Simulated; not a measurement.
# Nd4Sn2Zn10, PBE: a self-consistent calculation at fixed positions

Program: an electronic-structure code (development build), plane waves with its own PAW datasets. The cell is strained, with displaced atoms. It was generated, and needn't be a real material.

## Input

Lengths are in Å, energies in eV and positions fractional. Keys for the starting density, mixing and convergence are left out.

```yaml
crystal:
  lattice:
    - [4.584012, 0.004848, -0.00032]
    - [2.283012, -8.429059, 0.040747]
    - [0.000651, 0.044926, -9.33307]
  atoms:
    - { symbol: Nd, position: [0.790719, 0.402006, 0.747217] }
    - { symbol: Nd, position: [0.184297, 0.582319, 0.246675] }
    - { symbol: Nd, position: [0.012637, 0.990698, 0.999565] }
    - { symbol: Nd, position: [0.028368, 0.00279, 0.507137] }
    - { symbol: Sn, position: [0.429442, 0.099587, 0.755555] }
    - { symbol: Sn, position: [0.556343, 0.910591, 0.238187] }
    - { symbol: Zn, position: [0.191133, 0.632981, 0.899081] }
    - { symbol: Zn, position: [0.817797, 0.383596, 0.379168] }
    - { symbol: Zn, position: [0.797038, 0.375002, 0.092523] }
    - { symbol: Zn, position: [0.170329, 0.632848, 0.621247] }
    - { symbol: Zn, position: [0.347901, 0.306062, 0.994618] }
    - { symbol: Zn, position: [0.664588, 0.686382, 0.479035] }
    - { symbol: Zn, position: [0.693885, 0.682226, 0.012199] }
    - { symbol: Zn, position: [0.352119, 0.309922, 0.509579] }
    - { symbol: Zn, position: [0.598107, 0.796555, 0.759718] }
    - { symbol: Zn, position: [0.407374, 0.211168, 0.239635] }
kpoints:
  mp_grid: { grid: [4, 2, 2], shift: [0.5, 0.5, 0.5] }
magnetization:
  spin_polarized: false
scf:
  occupations: { method: fermi_dirac, width: 0.0141 }
  lower_state_search: "off"
hamiltonian:
  pseudopotentials: { kind: paw }
  xc: pbe
basis:
  ecutwfc: 420
```

## Result

- Free energy: -74560.3883 eV per cell, -4660.0243 eV per atom (its zero depends on the PAW datasets)
- Energy extrapolated to zero smearing: -74560.3365 eV per cell
- Valence electrons: 204
- k-points at the start of the run: 8
- Spin: not polarised

Electrons near each atom are the smooth valence density's integral over a sphere (radii in Å: Nd 1.40, Sn 1.40, Zn 1.40). The spheres may overlap, only waves up to 11 Å⁻¹ are summed, and the values aren't ionic charges.

| Atom | Electrons |
|---|---|
| Nd 1 | 11.45 |
| Nd 2 | 11.49 |
| Nd 3 | 11.45 |
| Nd 4 | 11.41 |
| Sn 5 | 12.37 |
| Sn 6 | 12.34 |
| Zn 7 | 11.29 |
| Zn 8 | 11.26 |
| Zn 9 | 11.31 |
| Zn 10 | 11.20 |
| Zn 11 | 11.34 |
| Zn 12 | 11.19 |
| Zn 13 | 11.34 |
| Zn 14 | 11.22 |
| Zn 15 | 11.23 |
| Zn 16 | 11.31 |

Long-wave Fourier components of the smooth valence density, as its integral over the cell times exp(-iG·r), in electrons:

| h k l | d, Å | Re | Im |
|---|---|---|---|
| 0 0 1 | 9.333 | 5.24 | -0.16 |
| 0 1 0 | 8.431 | -17.8 | -0.54 |
| 0 1 -1 | 6.287 | 12.0 | -1.61 |
| 0 1 1 | 6.226 | -11.5 | 2.85 |
| 0 0 2 | 4.666 | 6.28 | -1.60 |
| 1 0 0 | 4.426 | -16.0 | -0.17 |
| 1 1 0 | 4.421 | -21.6 | 0.58 |
| 0 2 0 | 4.216 | -12.2 | 0.54 |
| 0 1 -2 | 4.100 | -6.92 | 2.20 |
| 0 1 2 | 4.066 | -11.2 | -1.07 |
| 1 0 1 | 4.003 | 4.24 | 2.49 |
| 1 1 -1 | 3.999 | -1.32 | -0.64 |
| 1 0 -1 | 3.995 | -6.60 | 0.57 |
| 1 1 1 | 3.992 | 0.18 | 5.52 |

This state isn't known to be the ground state.
